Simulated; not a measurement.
# Ni2ZrGa, r2SCAN: a self-consistent calculation at fixed positions

Program: an electronic-structure code (development build), plane waves with its own PAW datasets. The cell is a known structure type with other elements put in, at an estimated volume. It was generated, and needn't be a real material.

## Input

Lengths are in Å, energies in eV and positions fractional. Keys for the starting density, mixing and convergence are left out.

```yaml
crystal:
  lattice:
    - [0.0, 2.97836, 2.97836]
    - [2.97836, 0.0, 2.97836]
    - [2.97836, 2.97836, 0.0]
  atoms:
    - { symbol: Ni, position: [0.25, 0.25, 0.25] }
    - { symbol: Ni, position: [0.75, 0.75, 0.75] }
    - { symbol: Zr, position: [0.5, 0.5, 0.5] }
    - { symbol: Ga, position: [0.0, 0.0, 0.0] }
kpoints:
  mp_grid: { grid: [5, 5, 5], shift: [0.0, 0.0, 0.0] }
magnetization:
  spin_polarized: false
scf:
  occupations: { method: fermi_dirac, width: 0.0128 }
  lower_state_search: "off"
hamiltonian:
  pseudopotentials: { kind: paw }
  xc: r2scan
basis:
  ecutwfc: 500
```

## Result

- Free energy: -19677.9443 eV per cell, -4919.4861 eV per atom (its zero depends on the PAW datasets)
- Energy extrapolated to zero smearing: -19677.9427 eV per cell
- Valence electrons: 61
- k-points at the start of the run: 10
- Spin: not polarised

Electrons near each atom are the smooth valence density's integral over a sphere (radii in Å: Ni 1.38, Zr 1.40, Ga 1.40). The spheres may overlap, only waves up to 11 Å⁻¹ are summed, and the values aren't ionic charges.

| Atom | Electrons |
|---|---|
| Ni 1 | 18.09 |
| Ni 2 | 18.09 |
| Zr 3 | 10.39 |
| Ga 4 | 12.58 |

Long-wave Fourier components of the smooth valence density, as its integral over the cell times exp(-iG·r), in electrons:

| h k l | d, Å | Re | Im |
|---|---|---|---|
| 0 0 1 | 3.439 | 2.91 | 0.00 |
| 0 1 0 | 3.439 | 2.91 | 0.00 |
| 1 0 0 | 3.439 | 2.91 | 0.00 |
| 1 1 1 | 3.439 | 2.91 | 0.00 |
| 0 1 1 | 2.978 | -12.3 | 0.00 |
| 1 0 1 | 2.978 | -12.3 | 0.00 |
| 1 1 0 | 2.978 | -12.3 | 0.00 |
| 1 2 1 | 2.106 | 32.5 | 0.00 |
| 2 1 1 | 2.106 | 32.5 | 0.00 |
| 0 1 -1 | 2.106 | 32.5 | 0.00 |
| 1 0 -1 | 2.106 | 32.5 | 0.00 |
| 1 1 2 | 2.106 | 32.5 | 0.00 |
| 1 -1 0 | 2.106 | 32.5 | 0.00 |
| 0 1 2 | 1.796 | 3.87 | 0.00 |

This state isn't known to be the ground state.
